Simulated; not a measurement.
# Rb3F6Tl, r2SCAN: a self-consistent calculation at fixed positions

Program: an electronic-structure code (development build), plane waves with its own PAW datasets. The cell matches entry 1529657 of the Crystallography Open Database, at 1.048 times its volume per atom.

## Input

Lengths are in Å, energies in eV and positions fractional. Keys for the starting density, mixing and convergence are left out.

```yaml
crystal:
  lattice:
    - [0.0, 6.632495, 0.0]
    - [6.632495, 0.0, 0.0]
    - [3.316248, 3.316248, -4.789007]
  atoms:
    - { symbol: Rb, position: [0.5, 0.5, 0.0] }
    - { symbol: F, position: [0.21, 0.21, 0.58] }
    - { symbol: F, position: [0.79, 0.79, 0.42] }
    - { symbol: Rb, position: [0.75, 0.25, 0.5] }
    - { symbol: Rb, position: [0.25, 0.75, 0.5] }
    - { symbol: F, position: [0.0, 0.29, 0.0] }
    - { symbol: F, position: [0.29, 0.0, 0.0] }
    - { symbol: F, position: [0.0, 0.71, 0.0] }
    - { symbol: F, position: [0.71, 0.0, 0.0] }
    - { symbol: Tl, position: [0.0, 0.0, 0.0] }
kpoints:
  mp_grid: { grid: [4, 4, 4], shift: [0.0, 0.0, 0.0] }
magnetization:
  spin_polarized: false
scf:
  occupations: { method: fermi_dirac }
  lower_state_search: "off"
hamiltonian:
  pseudopotentials: { kind: paw }
  xc: r2scan
basis:
  ecutwfc: 500
```

## Result

- Free energy: -26156.4232 eV per cell, -2615.6423 eV per atom (its zero depends on the PAW datasets)
- Energy extrapolated to zero smearing: -26156.4232 eV per cell
- Valence electrons: 82
- k-points at the start of the run: 13
- Spin: not polarised

Electrons near each atom are the smooth valence density's integral over a sphere (radii in Å: Rb 1.40, F 0.96, Tl 1.40). The spheres may overlap, only waves up to 11 Å⁻¹ are summed, and the values aren't ionic charges.

| Atom | Electrons |
|---|---|
| Rb 1 | 7.44 |
| F 2 | 6.77 |
| F 3 | 6.77 |
| Rb 4 | 7.47 |
| Rb 5 | 7.47 |
| F 6 | 6.81 |
| F 7 | 6.81 |
| F 8 | 6.81 |
| F 9 | 6.81 |
| Tl 10 | 12.42 |

Long-wave Fourier components of the smooth valence density, as its integral over the cell times exp(-iG·r), in electrons:

| h k l | d, Å | Re | Im |
|---|---|---|---|
| 0 1 0 | 5.453 | 16.9 | 0.00 |
| 0 1 1 | 5.453 | 16.9 | 0.00 |
| 1 0 0 | 5.453 | 16.9 | 0.00 |
| 1 0 1 | 5.453 | 16.9 | 0.00 |
| 0 0 1 | 4.789 | 18.0 | 0.00 |
| 1 1 1 | 4.690 | 9.75 | 0.00 |
| 1 -1 0 | 4.690 | 9.75 | 0.00 |
| 1 1 0 | 3.351 | 5.66 | 0.00 |
| 1 1 2 | 3.351 | 5.66 | 0.00 |
| 1 -1 1 | 3.351 | 5.66 | 0.00 |
| 1 -1 -1 | 3.351 | 5.66 | 0.00 |
| 0 2 1 | 3.316 | 35.0 | 0.00 |
| 2 0 1 | 3.316 | 35.0 | 0.00 |
| 0 1 -1 | 2.877 | 3.39 | 0.00 |

This state isn't known to be the ground state.
